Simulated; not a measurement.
# Sm6Rh2, PBE: a self-consistent calculation at fixed positions

Program: an electronic-structure code (development build), plane waves with its own PAW datasets. The cell is a known structure type with other elements put in, then strained and with its atoms displaced. It was generated, and needn't be a real material.

## Input

Lengths are in Å, energies in eV and positions fractional. Keys for the starting density, mixing and convergence are left out.

```yaml
crystal:
  lattice:
    - [3.787936, 0.000223, 0.001215]
    - [1.893616, -5.982358, -0.000228]
    - [-0.003223, -0.001403, -10.054472]
  atoms:
    - { symbol: Sm, position: [0.039292, 0.873986, 0.761614] }
    - { symbol: Sm, position: [0.929415, 0.136397, 0.255176] }
    - { symbol: Sm, position: [0.409369, 0.259294, 0.936417] }
    - { symbol: Sm, position: [0.685022, 0.7184, 0.464142] }
    - { symbol: Sm, position: [0.612149, 0.735018, 0.050718] }
    - { symbol: Sm, position: [0.354203, 0.27242, 0.553183] }
    - { symbol: Rh, position: [0.809798, 0.450183, 0.756634] }
    - { symbol: Rh, position: [0.26063, 0.554555, 0.24267] }
kpoints:
  mp_grid: { grid: [5, 3, 2], shift: [0.0, 0.0, 0.5] }
magnetization:
  spin_polarized: false
scf:
  occupations: { method: fermi_dirac, width: 0.141 }
  lower_state_search: "off"
hamiltonian:
  pseudopotentials: { kind: paw }
  xc: pbe
basis:
  ecutwfc: 420
```

## Result

- Free energy: -62250.7011 eV per cell, -7781.3376 eV per atom (its zero depends on the PAW datasets)
- Energy extrapolated to zero smearing: -62247.1591 eV per cell
- Valence electrons: 130
- k-points at the start of the run: 15
- Spin: not polarised

Electrons near each atom are the smooth valence density's integral over a sphere (radii in Å: Sm 1.40, Rh 1.40). The spheres may overlap, only waves up to 11 Å⁻¹ are summed, and the values aren't ionic charges.

| Atom | Electrons |
|---|---|
| Sm 1 | 13.72 |
| Sm 2 | 13.68 |
| Sm 3 | 13.79 |
| Sm 4 | 13.73 |
| Sm 5 | 13.77 |
| Sm 6 | 13.76 |
| Rh 7 | 16.19 |
| Rh 8 | 16.12 |

Long-wave Fourier components of the smooth valence density, as its integral over the cell times exp(-iG·r), in electrons:

| h k l | d, Å | Re | Im |
|---|---|---|---|
| 0 0 1 | 10.055 | 1.31 | 2.68 |
| 0 1 0 | 5.982 | -17.0 | -0.33 |
| 0 1 1 | 5.142 | 8.05 | 1.61 |
| 0 1 -1 | 5.141 | -5.11 | 0.54 |
| 0 0 2 | 5.027 | -13.7 | 1.72 |
| 0 1 2 | 3.849 | 8.53 | 4.22 |
| 0 1 -2 | 3.848 | 2.54 | 0.59 |
| 1 0 0 | 3.611 | -3.77 | 3.40 |
| 1 1 0 | 3.611 | -4.11 | 2.18 |
| 1 0 -1 | 3.400 | 3.12 | -4.48 |
| 1 1 -1 | 3.399 | 0.53 | 6.24 |
| 1 0 1 | 3.398 | -12.4 | 3.18 |
| 1 1 1 | 3.398 | 9.48 | -7.03 |
| 0 0 3 | 3.352 | -7.87 | 3.36 |

This state isn't known to be the ground state.
